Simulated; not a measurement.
# In2Pt4N8, PBE: a self-consistent calculation at fixed positions

Program: an electronic-structure code (development build), plane waves with its own PAW datasets. The cell is a known structure type with other elements put in, at an estimated volume. It was generated, and needn't be a real material.

## Input

Lengths are in Å, energies in eV and positions fractional. Keys for the starting density, mixing and convergence are left out.

```yaml
crystal:
  lattice:
    - [5.976791, 0.0, 0.0]
    - [-2.771315, 5.878414, 0.0]
    - [-1.748163, -1.573407, 4.887305]
  atoms:
    - { symbol: In, position: [0.75, 0.8609, 0.143] }
    - { symbol: In, position: [0.25, 0.1391, 0.857] }
    - { symbol: Pt, position: [0.0, 0.5, 0.5] }
    - { symbol: Pt, position: [0.5, 0.0, 0.5] }
    - { symbol: Pt, position: [0.0, 0.5, 0.0] }
    - { symbol: Pt, position: [0.5, 0.5, 0.5] }
    - { symbol: "N", position: [0.598, 0.282, 0.35] }
    - { symbol: "N", position: [0.402, 0.718, 0.65] }
    - { symbol: "N", position: [0.336, 0.5, 0.12] }
    - { symbol: "N", position: [0.664, 0.5, 0.88] }
    - { symbol: "N", position: [0.163, 0.85, 0.176] }
    - { symbol: "N", position: [0.837, 0.15, 0.824] }
    - { symbol: "N", position: [0.127, 0.274, 0.481] }
    - { symbol: "N", position: [0.873, 0.726, 0.519] }
kpoints:
  mp_grid: { grid: [4, 3, 4], shift: [0.5, 0.0, 0.0] }
magnetization:
  spin_polarized: false
scf:
  occupations: { method: fermi_dirac }
  lower_state_search: "off"
hamiltonian:
  pseudopotentials: { kind: paw }
  xc: pbe
basis:
  ecutwfc: 420
```

## Result

- Free energy: -64345.1288 eV per cell, -4596.0806 eV per atom (its zero depends on the PAW datasets)
- Energy extrapolated to zero smearing: -64344.9628 eV per cell
- Valence electrons: 138
- k-points at the start of the run: 24
- Spin: not polarised

Electrons near each atom are the smooth valence density's integral over a sphere (radii in Å: In 1.40, Pt 1.40, N 1.02). The spheres may overlap, only waves up to 11 Å⁻¹ are summed, and the values aren't ionic charges.

| Atom | Electrons |
|---|---|
| In 1 | 11.31 |
| In 2 | 11.31 |
| Pt 3 | 17.72 |
| Pt 4 | 17.58 |
| Pt 5 | 17.75 |
| Pt 6 | 17.99 |
| N 7 | 5.00 |
| N 8 | 5.00 |
| N 9 | 4.92 |
| N 10 | 4.92 |
| N 11 | 4.83 |
| N 12 | 4.83 |
| N 13 | 4.85 |
| N 14 | 4.85 |

Long-wave Fourier components of the smooth valence density, as its integral over the cell times exp(-iG·r), in electrons:

| h k l | d, Å | Re | Im |
|---|---|---|---|
| 0 1 0 | 5.596 | -23.4 | 0.00 |
| 1 -1 0 | 5.181 | -10.8 | 0.00 |
| 1 0 0 | 4.910 | -0.93 | 0.00 |
| 0 0 1 | 4.887 | -19.9 | 0.00 |
| 1 0 -1 | 4.542 | 17.8 | 0.00 |
| 0 1 -1 | 4.411 | -4.10 | 0.00 |
| 1 -1 -1 | 3.874 | 5.38 | 0.00 |
| 1 -1 1 | 3.304 | 8.45 | 0.00 |
| 1 1 -1 | 3.259 | -14.1 | 0.00 |
| 0 1 1 | 3.224 | 12.9 | 0.00 |
| 1 -2 0 | 3.213 | 5.99 | 0.00 |
| 1 1 0 | 3.021 | -23.5 | 0.00 |
| 1 0 1 | 2.908 | 23.5 | 0.00 |
| 2 -1 -1 | 2.886 | -22.9 | 0.00 |

This state isn't known to be the ground state.
